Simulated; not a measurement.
# BaTeLi4Sn2Zn2, r2SCAN: a self-consistent calculation at fixed positions

Program: an electronic-structure code (development build), plane waves with its own PAW datasets. The cell is a stack of two films. It was generated, and needn't be a real material.

## Input

Lengths are in Å, energies in eV and positions fractional. Keys for the starting density, mixing and convergence are left out.

```yaml
crystal:
  lattice:
    - [4.816278, 0.014485, 0.008148]
    - [2.395594, -4.172057, 0.001253]
    - [0.02063, 0.008248, 12.196973]
  atoms:
    - { symbol: Ba, position: [0.244257, 0.54314, 0.240632] }
    - { symbol: Te, position: [0.552922, 0.905211, 0.085698] }
    - { symbol: Li, position: [0.587529, 0.813566, 0.595726] }
    - { symbol: Li, position: [0.99189, 0.113161, 0.887482] }
    - { symbol: Li, position: [0.031949, 0.147148, 0.496441] }
    - { symbol: Li, position: [0.380115, 0.433165, 0.756423] }
    - { symbol: Sn, position: [0.27399, 0.472665, 0.544365] }
    - { symbol: Sn, position: [0.646067, 0.770285, 0.811229] }
    - { symbol: Zn, position: [0.644006, 0.812242, 0.400509] }
    - { symbol: Zn, position: [0.96489, 0.196157, 0.698596] }
kpoints:
  mp_grid: { grid: [4, 4, 2], shift: [0.5, 0.5, 0.5] }
magnetization:
  spin_polarized: false
scf:
  occupations: { method: fermi_dirac }
  lower_state_search: "off"
hamiltonian:
  pseudopotentials: { kind: paw }
  xc: r2scan
basis:
  ecutwfc: 500
```

## Result

- Free energy: -32511.5075 eV per cell, -3251.1508 eV per atom (its zero depends on the PAW datasets)
- Energy extrapolated to zero smearing: -32511.4558 eV per cell
- Valence electrons: 90
- k-points at the start of the run: 16
- Spin: not polarised

Electrons near each atom are the smooth valence density's integral over a sphere (radii in Å: Ba 1.40, Te 1.40, Li 1.40, Sn 1.40, Zn 1.40). The spheres may overlap, only waves up to 11 Å⁻¹ are summed, and the values aren't ionic charges.

| Atom | Electrons |
|---|---|
| Ba 1 | 7.37 |
| Te 2 | 14.13 |
| Li 3 | 2.86 |
| Li 4 | 2.61 |
| Li 5 | 2.85 |
| Li 6 | 2.85 |
| Sn 7 | 12.30 |
| Sn 8 | 12.26 |
| Zn 9 | 11.08 |
| Zn 10 | 11.16 |

Long-wave Fourier components of the smooth valence density, as its integral over the cell times exp(-iG·r), in electrons:

| h k l | d, Å | Re | Im |
|---|---|---|---|
| 0 0 1 | 12.197 | -10.2 | 9.60 |
| 0 0 2 | 6.098 | -2.98 | -7.00 |
| 1 0 0 | 4.184 | -14.7 | 5.56 |
| 0 1 0 | 4.179 | 4.54 | 14.4 |
| 1 1 0 | 4.162 | -21.9 | -6.19 |
| 0 0 3 | 4.066 | -9.80 | -16.5 |
| 1 0 1 | 3.962 | -12.0 | 18.8 |
| 0 1 -1 | 3.955 | 2.60 | 6.78 |
| 1 0 -1 | 3.953 | -2.80 | -2.34 |
| 0 1 1 | 3.952 | 23.6 | 4.56 |
| 1 1 1 | 3.942 | 6.20 | 0.78 |
| 1 1 -1 | 3.937 | -15.8 | -14.7 |
| 1 0 2 | 3.456 | -19.6 | -6.58 |
| 0 1 -2 | 3.450 | 13.7 | 2.46 |

This state isn't known to be the ground state.
